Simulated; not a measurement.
# O6Sr6Si2P2, LDA: a self-consistent calculation at fixed positions

Program: an electronic-structure code (development build), plane waves with its own PAW datasets. The cell is a known structure type with other elements put in, then strained and with its atoms displaced. It was generated, and needn't be a real material.

## Input

Lengths are in Å, energies in eV and positions fractional. Keys for the starting density, mixing and convergence are left out.

```yaml
crystal:
  lattice:
    - [5.285929, 0.010324, -0.009652]
    - [-2.634024, 4.571423, 0.005067]
    - [-0.02332, 0.000673, 12.800319]
  atoms:
    - { symbol: O, position: [0.500917, 0.018337, 0.254536] }
    - { symbol: O, position: [0.506089, 0.526246, 0.748258] }
    - { symbol: O, position: [0.969816, 0.47752, 0.253555] }
    - { symbol: O, position: [0.476031, 0.972501, 0.748789] }
    - { symbol: O, position: [0.52213, 0.483847, 0.251388] }
    - { symbol: O, position: [0.034229, 0.516302, 0.750603] }
    - { symbol: Sr, position: [0.001399, 0.993433, 0.245974] }
    - { symbol: Sr, position: [0.989856, 0.999104, 0.751692] }
    - { symbol: Sr, position: [0.33045, 0.667851, 0.101327] }
    - { symbol: Sr, position: [0.671455, 0.328365, 0.596486] }
    - { symbol: Sr, position: [0.324572, 0.663412, 0.397077] }
    - { symbol: Sr, position: [0.662806, 0.331283, 0.898848] }
    - { symbol: Si, position: [0.3338, 0.659258, 0.749785] }
    - { symbol: Si, position: [0.665555, 0.327772, 0.246273] }
    - { symbol: P, position: [0.004752, 0.999786, 0.99084] }
    - { symbol: P, position: [0.993953, 0.998361, 0.501015] }
kpoints:
  mp_grid: { grid: [4, 4, 2], shift: [0.0, 0.5, 0.5] }
magnetization:
  spin_polarized: false
scf:
  occupations: { method: cold, width: 0.0509 }
  lower_state_search: "off"
hamiltonian:
  pseudopotentials: { kind: paw }
  xc: lda
basis:
  ecutwfc: 420
```

## Result

- Free energy: -26679.4560 eV per cell, -1667.4660 eV per atom (its zero depends on the PAW datasets)
- Energy extrapolated to zero smearing: -26679.4562 eV per cell
- Valence electrons: 114
- k-points at the start of the run: 16
- Spin: not polarised

Electrons near each atom are the smooth valence density's integral over a sphere (radii in Å: O 0.95, Sr 1.40, Si 1.40, P 1.39). The spheres may overlap, only waves up to 11 Å⁻¹ are summed, and the values aren't ionic charges.

| Atom | Electrons |
|---|---|
| O 1 | 5.99 |
| O 2 | 6.00 |
| O 3 | 6.01 |
| O 4 | 5.97 |
| O 5 | 6.03 |
| O 6 | 6.03 |
| Sr 7 | 8.10 |
| Sr 8 | 8.13 |
| Sr 9 | 8.06 |
| Sr 10 | 8.05 |
| Sr 11 | 8.09 |
| Sr 12 | 8.08 |
| Si 13 | 9.96 |
| Si 14 | 10.10 |
| P 15 | 4.29 |
| P 16 | 4.29 |

Long-wave Fourier components of the smooth valence density, as its integral over the cell times exp(-iG·r), in electrons:

| h k l | d, Å | Re | Im |
|---|---|---|---|
| 0 0 1 | 12.800 | -0.10 | 0.00 |
| 0 0 2 | 6.400 | -37.7 | 0.75 |
| 1 0 0 | 4.585 | -5.72 | 0.27 |
| 0 1 0 | 4.577 | -5.81 | 0.47 |
| 1 -1 0 | 4.570 | -6.79 | -0.69 |
| 1 0 -1 | 4.321 | 6.91 | -0.45 |
| 1 0 1 | 4.312 | -6.91 | -0.23 |
| 0 1 1 | 4.310 | 6.12 | 0.56 |
| 0 1 -1 | 4.309 | -5.59 | -0.25 |
| 1 -1 -1 | 4.308 | -4.59 | -0.93 |
| 1 -1 1 | 4.299 | 6.11 | 0.31 |
| 0 0 3 | 4.267 | -0.08 | 0.77 |
| 1 0 -2 | 3.733 | 2.14 | -0.07 |
| 1 -1 -2 | 3.725 | 1.79 | 0.28 |

This state isn't known to be the ground state.
